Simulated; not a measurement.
# AuLi2In2, PBE: a self-consistent calculation at fixed positions

Program: an electronic-structure code (development build), plane waves with its own PAW datasets. The cell is a known structure type with other elements put in, at an estimated volume. It was generated, and needn't be a real material.

## Input

Lengths are in Å, energies in eV and positions fractional. Keys for the starting density, mixing and convergence are left out.

```yaml
crystal:
  lattice:
    - [0.0, 3.632396, 0.0]
    - [4.566441, 0.0, 0.0]
    - [2.28322, 1.816198, -5.710493]
  atoms:
    - { symbol: Au, position: [0.0, 0.0, 0.0] }
    - { symbol: Li, position: [0.265, 0.265, 0.47] }
    - { symbol: Li, position: [0.735, 0.735, 0.53] }
    - { symbol: In, position: [0.643, 0.143, 0.714] }
    - { symbol: In, position: [0.357, 0.857, 0.286] }
kpoints:
  mp_grid: { grid: [5, 4, 3], shift: [0.0, 0.0, 0.0] }
magnetization:
  spin_polarized: false
scf:
  occupations: { method: fermi_dirac }
  lower_state_search: "off"
hamiltonian:
  pseudopotentials: { kind: paw }
  xc: pbe
basis:
  ecutwfc: 420
```

## Result

- Free energy: -24751.1200 eV per cell, -4950.2240 eV per atom (its zero depends on the PAW datasets)
- Energy extrapolated to zero smearing: -24751.0918 eV per cell
- Valence electrons: 51
- k-points at the start of the run: 31
- Spin: not polarised

Electrons near each atom are the smooth valence density's integral over a sphere (radii in Å: Au 1.40, Li 1.40, In 1.40). The spheres may overlap, only waves up to 11 Å⁻¹ are summed, and the values aren't ionic charges.

| Atom | Electrons |
|---|---|
| Au 1 | 18.29 |
| Li 2 | 3.36 |
| Li 3 | 3.36 |
| In 4 | 11.92 |
| In 5 | 11.92 |

Long-wave Fourier components of the smooth valence density, as its integral over the cell times exp(-iG·r), in electrons:

| h k l | d, Å | Re | Im |
|---|---|---|---|
| 0 0 1 | 5.710 | 6.57 | 0.00 |
| 0 1 0 | 4.240 | 26.3 | 0.00 |
| 0 1 1 | 4.240 | 26.3 | 0.00 |
| 1 0 0 | 3.462 | 2.35 | 0.00 |
| 1 0 1 | 3.462 | 2.35 | 0.00 |
| 0 1 -1 | 2.924 | -1.00 | 0.00 |
| 0 1 2 | 2.924 | -0.99 | 0.00 |
| 0 0 2 | 2.855 | 1.82 | 0.00 |
| 1 1 1 | 2.843 | 0.30 | 0.00 |
| 1 -1 0 | 2.843 | 0.29 | 0.00 |
| 1 0 2 | 2.628 | 23.0 | 0.00 |
| 1 0 -1 | 2.628 | 23.0 | 0.00 |
| 1 1 0 | 2.545 | 9.49 | 0.00 |
| 1 1 2 | 2.545 | 9.48 | 0.00 |

This state isn't known to be the ground state.
